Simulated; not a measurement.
# Fe2C2O6, PBE: a self-consistent calculation at fixed positions

Program: an electronic-structure code (development build), plane waves with its own PAW datasets. The cell is strained, with displaced atoms. It was generated, and needn't be a real material.

## Input

Lengths are in Å, energies in eV and positions fractional. Keys for the starting density, mixing and convergence are left out.

```yaml
crystal:
  lattice:
    - [2.222072, 3.829158, -0.032049]
    - [-2.179936, 3.804831, 0.068655]
    - [-0.110703, -2.524378, 4.213446]
  atoms:
    - { symbol: Fe, position: [0.009855, 0.995152, 0.006542] }
    - { symbol: Fe, position: [0.496901, 0.495197, 0.494986] }
    - { symbol: C, position: [0.238325, 0.25268, 0.74676] }
    - { symbol: C, position: [0.762452, 0.744089, 0.260553] }
    - { symbol: O, position: [0.525295, 0.958471, 0.736936] }
    - { symbol: O, position: [0.248097, 0.543654, 0.759942] }
    - { symbol: O, position: [0.965842, 0.242028, 0.746437] }
    - { symbol: O, position: [0.477121, 0.031548, 0.260905] }
    - { symbol: O, position: [0.745179, 0.452893, 0.237853] }
    - { symbol: O, position: [0.054107, 0.759876, 0.249203] }
kpoints:
  mp_grid: { grid: [5, 5, 4], shift: [0.0, 0.5, 0.5] }
magnetization:
  spin_polarized: false
scf:
  occupations: { method: fermi_dirac }
  lower_state_search: "off"
hamiltonian:
  pseudopotentials: { kind: paw }
  xc: pbe
basis:
  ecutwfc: 420
```

## Result

- Free energy: -12860.9833 eV per cell, -1286.0983 eV per atom (its zero depends on the PAW datasets)
- Energy extrapolated to zero smearing: -12860.9766 eV per cell
- Valence electrons: 76
- k-points at the start of the run: 50
- Spin: not polarised

Electrons near each atom are the smooth valence density's integral over a sphere (radii in Å: Fe 1.40, C 1.06, O 0.95). The spheres may overlap, only waves up to 11 Å⁻¹ are summed, and the values aren't ionic charges.

| Atom | Electrons |
|---|---|
| Fe 1 | 17.40 |
| Fe 2 | 17.27 |
| C 3 | 6.33 |
| C 4 | 5.93 |
| O 5 | 6.06 |
| O 6 | 6.09 |
| O 7 | 6.18 |
| O 8 | 6.11 |
| O 9 | 6.08 |
| O 10 | 6.06 |

Long-wave Fourier components of the smooth valence density, as its integral over the cell times exp(-iG·r), in electrons:

| h k l | d, Å | Re | Im |
|---|---|---|---|
| 0 0 1 | 4.222 | -0.40 | -0.94 |
| 0 1 0 | 3.678 | 0.55 | 0.21 |
| 1 1 -1 | 3.644 | 0.23 | 0.89 |
| 1 0 0 | 3.631 | -0.03 | -1.54 |
| 1 0 -1 | 3.329 | 14.8 | -0.84 |
| 1 1 0 | 3.284 | 15.9 | -0.15 |
| 0 1 -1 | 3.192 | 13.5 | 0.91 |
| 0 1 1 | 2.486 | 26.2 | 0.40 |
| 1 1 -2 | 2.425 | 27.0 | 0.83 |
| 1 0 1 | 2.400 | 27.5 | -0.27 |
| 2 1 -1 | 2.213 | 13.0 | 0.70 |
| 1 -1 0 | 2.199 | 11.4 | -0.64 |
| 1 2 -1 | 2.192 | 11.0 | 0.88 |
| 1 0 -2 | 2.148 | -0.88 | 1.05 |

This state isn't known to be the ground state.
